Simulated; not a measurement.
# GeH3, r2SCAN: a self-consistent calculation at fixed positions

Program: an electronic-structure code (development build), plane waves with its own PAW datasets. The system is an isolated atom, molecule or cluster in a periodic box.

## Input

Lengths are in Å, energies in eV and positions fractional. Keys for the starting density, mixing and convergence are left out.

```yaml
crystal:
  lattice:
    - [10.899574, 0.0, 0.0]
    - [0.0, 11.888937, 0.0]
    - [0.0, 0.0, 11.454095]
  atoms:
    - { symbol: Ge, position: [0.488138512, 0.503935449, 0.509710186], spin: 1.0 }
    - { symbol: H, position: [0.431441496, 0.576329715, 0.408294563] }
    - { symbol: H, position: [0.568558504, 0.417165852, 0.463050123] }
    - { symbol: H, position: [0.551142235, 0.582834148, 0.591705437] }
kpoints:
  mp_grid: { grid: [1, 1, 1], shift: [0.0, 0.0, 0.0] }
magnetization:
  spin_polarized: true
scf:
  occupations: { method: fermi_dirac }
hamiltonian:
  pseudopotentials: { kind: paw }
  xc: r2scan
basis:
  ecutwfc: 500
```

## Result

- Free energy: -4348.6948 eV per cell, -1087.1737 eV per atom (its zero depends on the PAW datasets)
- Energy extrapolated to zero smearing: -4348.6948 eV per cell
- Valence electrons: 17
- k-points at the start of the run: 1
- Spin: collinear
- Total spin moment of the cell: about 1.0 μB

Electrons near each atom are the smooth valence density's integral over a sphere (radii in Å: Ge 1.40, H 0.66). The spheres may overlap, only waves up to 11 Å⁻¹ are summed, and the values aren't ionic charges. The spin moments are the program's own, from other spheres that don't overlap.

| Atom | Electrons | Spin moment, μB |
|---|---|---|
| Ge 1 | 13.35 | 0.04 |
| H 2 | 0.66 | 0.01 |
| H 3 | 0.73 | 0.02 |
| H 4 | 0.71 | 0.01 |

Long-wave Fourier components of the smooth valence density, as its integral over the cell times exp(-iG·r), in electrons:

| h k l | d, Å | Re | Im |
|---|---|---|---|
| 0 1 0 | 11.889 | -16.1 | 0.80 |
| 0 0 1 | 11.454 | -16.1 | 0.59 |
| 1 0 0 | 10.900 | -16.1 | -0.71 |
| 0 1 1 | 8.249 | 15.2 | -1.23 |
| 0 1 -1 | 8.249 | 15.4 | -0.04 |
| 1 1 0 | 8.034 | 15.6 | -0.02 |
| 1 -1 0 | 8.034 | 15.1 | 1.49 |
| 1 0 1 | 7.896 | 15.1 | 0.07 |
| 1 0 -1 | 7.896 | 15.5 | 1.29 |
| 1 1 1 | 6.577 | -14.5 | 0.28 |
| 1 1 -1 | 6.577 | -15.2 | -0.47 |
| 1 -1 1 | 6.577 | -14.3 | -0.47 |
| 1 -1 -1 | 6.577 | -14.4 | -2.14 |
| 0 2 0 | 5.944 | 13.9 | -1.37 |

This state isn't known to be the ground state.
